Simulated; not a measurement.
# B6Si, PBEsol: a self-consistent calculation at fixed positions

Program: an electronic-structure code (development build), plane waves with its own PAW datasets. The cell is strained, with displaced atoms. It was generated, and needn't be a real material.

## Input

Lengths are in Å, energies in eV and positions fractional. Keys for the starting density, mixing and convergence are left out.

```yaml
crystal:
  lattice:
    - [4.175277, 0.069876, -0.025755]
    - [0.069876, 4.24466, -0.063275]
    - [-0.025755, -0.063275, 4.177885]
  atoms:
    - { symbol: B, position: [0.214038, 0.459966, 0.484231] }
    - { symbol: B, position: [0.486708, 0.231993, 0.496261] }
    - { symbol: B, position: [0.784122, 0.497242, 0.500472] }
    - { symbol: B, position: [0.525043, 0.786909, 0.513875] }
    - { symbol: B, position: [0.50166, 0.513061, 0.215798] }
    - { symbol: B, position: [0.501413, 0.495746, 0.772861] }
    - { symbol: Si, position: [0.955878, 0.032197, 0.998386] }
kpoints:
  mp_grid: { grid: [4, 4, 4], shift: [0.5, 0.5, 0.5] }
magnetization:
  spin_polarized: false
scf:
  occupations: { method: gaussian, width: 0.0454 }
  lower_state_search: "off"
hamiltonian:
  pseudopotentials: { kind: paw }
  xc: pbesol
basis:
  ecutwfc: 420
```

## Result

- Free energy: -1532.3472 eV per cell, -218.9067 eV per atom (its zero depends on the PAW datasets)
- Energy extrapolated to zero smearing: -1532.3472 eV per cell
- Valence electrons: 22
- k-points at the start of the run: 32
- Spin: not polarised

Electrons near each atom are the smooth valence density's integral over a sphere (radii in Å: B 1.15, Si 1.40). The spheres may overlap, only waves up to 11 Å⁻¹ are summed, and the values aren't ionic charges.

| Atom | Electrons |
|---|---|
| B 1 | 3.68 |
| B 2 | 3.88 |
| B 3 | 3.73 |
| B 4 | 3.46 |
| B 5 | 3.59 |
| B 6 | 3.72 |
| Si 7 | 2.42 |

Long-wave Fourier components of the smooth valence density, as its integral over the cell times exp(-iG·r), in electrons:

| h k l | d, Å | Re | Im |
|---|---|---|---|
| 0 1 0 | 4.242 | -5.70 | -0.87 |
| 0 0 1 | 4.176 | -5.63 | -0.02 |
| 1 0 0 | 4.173 | -5.52 | 0.68 |
| 1 1 0 | 3.025 | 2.06 | -0.08 |
| 0 1 -1 | 3.021 | 2.78 | 0.18 |
| 1 0 -1 | 2.969 | 2.66 | 0.26 |
| 1 0 1 | 2.935 | 2.29 | -0.03 |
| 0 1 1 | 2.933 | 2.54 | 0.46 |
| 1 -1 0 | 2.927 | 3.04 | 0.38 |
| 1 1 -1 | 2.485 | 1.93 | -0.04 |
| 1 1 1 | 2.416 | 1.90 | 0.06 |
| 1 -1 1 | 2.411 | 0.91 | 0.21 |
| 1 -1 -1 | 2.383 | 0.65 | 0.16 |
| 0 2 0 | 2.121 | 1.44 | 0.42 |

This state isn't known to be the ground state.
